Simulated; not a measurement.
# Tl2Fe3OsAs6, PBE +U: a self-consistent calculation at fixed positions

Program: an electronic-structure code (development build), plane waves with its own PAW datasets. The cell is a crystal's, with a point defect. It was generated, and needn't be a real material.

## Input

Lengths are in Å, energies in eV and positions fractional. Keys for the starting density, mixing and convergence are left out.

```yaml
crystal:
  lattice:
    - [4.575077, 5.356807, 0.160194]
    - [4.682977, -5.447941, -0.061708]
    - [-0.058682, -0.111673, -5.480075]
  atoms:
    - { symbol: Tl, position: [0.670442, 0.353511, 0.751242] }
    - { symbol: Tl, position: [0.344854, 0.669716, 0.269376] }
    - { symbol: Fe, position: [0.836592, 0.839565, 0.979383] }
    - { symbol: Fe, position: [0.148462, 0.125278, 0.477067] }
    - { symbol: Fe, position: [0.106841, 0.13998, 0.009273] }
    - { symbol: Os, position: [0.841335, 0.848514, 0.490459] }
    - { symbol: As, position: [0.09963, 0.852888, 0.749359] }
    - { symbol: As, position: [0.887468, 0.117884, 0.246844] }
    - { symbol: As, position: [0.578255, 0.883815, 0.733106] }
    - { symbol: As, position: [0.406953, 0.148902, 0.276046] }
    - { symbol: As, position: [0.849218, 0.568705, 0.249369] }
    - { symbol: As, position: [0.162747, 0.445648, 0.740401] }
kpoints:
  mp_grid: { grid: [3, 3, 4], shift: [0.0, 0.5, 0.5] }
magnetization:
  spin_polarized: false
scf:
  occupations: { method: fermi_dirac }
  lower_state_search: "off"
hamiltonian:
  pseudopotentials: { kind: paw }
  xc: pbe
  hubbard:
    projectors: all-electron-ortho-atomic
    sites: [{ species: Fe, l: d, u_eff: 5.26 }]
basis:
  ecutwfc: 420
```

## Result

- Free energy: -76832.2644 eV per cell, -6402.6887 eV per atom (its zero depends on the PAW datasets)
- Energy extrapolated to zero smearing: -76832.1741 eV per cell
- Valence electrons: 180
- k-points at the start of the run: 18
- Spin: not polarised

Electrons near each atom are the smooth valence density's integral over a sphere (radii in Å: Tl 1.40, Fe 1.40, Os 1.40, As 1.40). The spheres may overlap, only waves up to 11 Å⁻¹ are summed, and the values aren't ionic charges.

| Atom | Electrons |
|---|---|
| Tl 1 | 11.14 |
| Tl 2 | 11.15 |
| Fe 3 | 16.06 |
| Fe 4 | 16.14 |
| Fe 5 | 15.97 |
| Os 6 | 15.18 |
| As 7 | 14.44 |
| As 8 | 14.78 |
| As 9 | 14.11 |
| As 10 | 14.01 |
| As 11 | 13.98 |
| As 12 | 13.70 |

Eigenvalues of the Hubbard occupation matrices (for one spin):

- Fe 3 3d: 0.28 0.69 0.82 0.85 0.90
- Fe 4 3d: 0.30 0.65 0.83 0.85 0.90
- Fe 5 3d: 0.14 0.68 0.85 0.88 0.94

Long-wave Fourier components of the smooth valence density, as its integral over the cell times exp(-iG·r), in electrons:

| h k l | d, Å | Re | Im |
|---|---|---|---|
| 0 1 0 | 7.099 | 35.5 | 4.05 |
| 1 0 0 | 6.957 | 37.4 | 3.24 |
| 0 0 1 | 5.476 | -4.18 | -1.70 |
| 1 -1 0 | 5.398 | 38.3 | 0.59 |
| 1 1 0 | 4.628 | -13.2 | 0.47 |
| 1 0 -1 | 4.396 | 2.11 | 7.50 |
| 0 1 1 | 4.357 | -15.3 | -2.31 |
| 0 1 -1 | 4.314 | 12.4 | 3.09 |
| 1 0 1 | 4.215 | 10.3 | 4.69 |
| 1 -1 -1 | 3.926 | 8.99 | 9.55 |
| 1 -1 1 | 3.767 | -3.49 | -2.30 |
| 1 1 -1 | 3.573 | 15.7 | 0.53 |
| 0 2 0 | 3.549 | -5.98 | -3.92 |
| 1 1 1 | 3.497 | -9.55 | 0.30 |

This state isn't known to be the ground state.
